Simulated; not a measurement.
# Mg2Sb2Na2, a composed functional: a self-consistent calculation at fixed positions

Program: an electronic-structure code (development build), plane waves with its own PAW datasets. The cell is a crystal's, with a point defect. It was generated, and needn't be a real material.

## Input

Lengths are in Å, energies in eV and positions fractional. Keys for the starting density, mixing and convergence are left out.

```yaml
crystal:
  lattice:
    - [4.553089, -0.011709, -0.027264]
    - [-0.011709, 4.52936, 0.016552]
    - [-0.044766, 0.027178, 7.608424]
  atoms:
    - { symbol: Mg, position: [0.982347, 0.999048, 0.017628] }
    - { symbol: Sb, position: [0.515555, 0.486454, 0.982494] }
    - { symbol: Na, position: [0.515103, 0.985324, 0.623176] }
    - { symbol: Na, position: [0.016514, 0.478317, 0.390479] }
    - { symbol: Mg, position: [0.536214, 0.019084, 0.271018] }
    - { symbol: Sb, position: [0.006441, 0.463981, 0.777196] }
kpoints:
  mp_grid: { grid: [4, 4, 3], shift: [0.5, 0.5, 0.5] }
magnetization:
  spin_polarized: false
scf:
  occupations: { method: fermi_dirac, width: 0.1275 }
  lower_state_search: "off"
hamiltonian:
  pseudopotentials: { kind: paw }
  xc: { exchange: r2scan, correlation: pbe }
basis:
  ecutwfc: 500
```

## Result

- Free energy: -19827.4094 eV per cell, -3304.5682 eV per atom (its zero depends on the PAW datasets)
- Energy extrapolated to zero smearing: -19827.3769 eV per cell
- Valence electrons: 68
- k-points at the start of the run: 24
- Spin: not polarised

Electrons near each atom are the smooth valence density's integral over a sphere (radii in Å: Mg 1.40, Sb 1.40, Na 1.40). The spheres may overlap, only waves up to 11 Å⁻¹ are summed, and the values aren't ionic charges.

| Atom | Electrons |
|---|---|
| Mg 1 | 8.87 |
| Sb 2 | 13.20 |
| Na 3 | 8.27 |
| Na 4 | 8.26 |
| Mg 5 | 8.87 |
| Sb 6 | 13.28 |

Long-wave Fourier components of the smooth valence density, as the integral over the cell of the density times exp(-iG·r), in electrons:

| h k l | d, Å | Re | Im |
|---|---|---|---|
| 0 0 1 | 7.608 | 11.3 | 5.22 |
| 1 0 0 | 4.553 | 0.29 | 3.40 |
| 0 1 0 | 4.529 | -6.27 | -4.89 |
| 1 0 -1 | 3.927 | -1.71 | -4.85 |
| 0 1 1 | 3.904 | -4.81 | -11.4 |
| 1 0 1 | 3.886 | 0.75 | 8.21 |
| 0 1 -1 | 3.880 | -5.68 | 9.63 |
| 0 0 2 | 3.804 | 1.92 | 6.03 |
| 1 -1 0 | 3.219 | -13.1 | 5.22 |
| 1 1 0 | 3.203 | -13.0 | 1.27 |
| 1 -1 -1 | 2.979 | 25.8 | -0.83 |
| 1 1 -1 | 2.955 | 20.9 | 2.48 |
| 1 -1 1 | 2.950 | 23.4 | -4.35 |
| 1 1 1 | 2.949 | 28.8 | -1.97 |

This state isn't known to be the ground state.
